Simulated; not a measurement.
# HgY, PBE: a self-consistent calculation at fixed positions

Program: an electronic-structure code (development build), plane waves with its own PAW datasets. The cell is a known structure type with other elements put in, at an estimated volume. It was generated, and needn't be a real material.

## Input

Lengths are in Å, energies in eV and positions fractional. Keys for the starting density, mixing and convergence are left out.

```yaml
crystal:
  lattice:
    - [3.717553, 0.0, 0.0]
    - [0.0, 3.717553, 0.0]
    - [0.0, 0.0, 3.717553]
  atoms:
    - { symbol: Hg, position: [0.0, 0.0, 0.0] }
    - { symbol: "Y", position: [0.5, 0.5, 0.5] }
kpoints:
  mp_grid: { grid: [5, 5, 5], shift: [0.5, 0.5, 0.5] }
magnetization:
  spin_polarized: false
scf:
  occupations: { method: gaussian, width: 0.0894 }
  lower_state_search: "off"
hamiltonian:
  pseudopotentials: { kind: paw }
  xc: pbe
basis:
  ecutwfc: 420
```

## Result

- Free energy: -17663.1974 eV per cell, -8831.5987 eV per atom (its zero depends on the PAW datasets)
- Energy extrapolated to zero smearing: -17663.1925 eV per cell
- Valence electrons: 31
- k-points at the start of the run: 10
- Spin: not polarised

Electrons near each atom are the smooth valence density's integral over a sphere (radii in Å: Hg 1.40, Y 1.40). The spheres may overlap, only waves up to 11 Å⁻¹ are summed, and the values aren't ionic charges.

| Atom | Electrons |
|---|---|
| Hg 1 | 18.68 |
| Y 2 | 8.78 |

Long-wave Fourier components of the smooth valence density, as its integral over the cell times exp(-iG·r), in electrons:

| h k l | d, Å | Re | Im |
|---|---|---|---|
| 0 0 1 | 3.718 | 8.15 | 0.00 |
| 0 1 0 | 3.718 | 8.15 | 0.00 |
| 1 0 0 | 3.718 | 8.15 | 0.00 |
| 0 1 1 | 2.629 | 15.4 | 0.00 |
| 0 1 -1 | 2.629 | 15.4 | 0.00 |
| 1 0 1 | 2.629 | 15.4 | 0.00 |
| 1 0 -1 | 2.629 | 15.4 | 0.00 |
| 1 1 0 | 2.629 | 15.4 | 0.00 |
| 1 -1 0 | 2.629 | 15.4 | 0.00 |
| 1 1 1 | 2.146 | 5.19 | 0.00 |
| 1 1 -1 | 2.146 | 5.19 | 0.00 |
| 1 -1 1 | 2.146 | 5.19 | 0.00 |
| 1 -1 -1 | 2.146 | 5.19 | 0.00 |
| 0 0 2 | 1.859 | 9.22 | 0.00 |

This state isn't known to be the ground state.
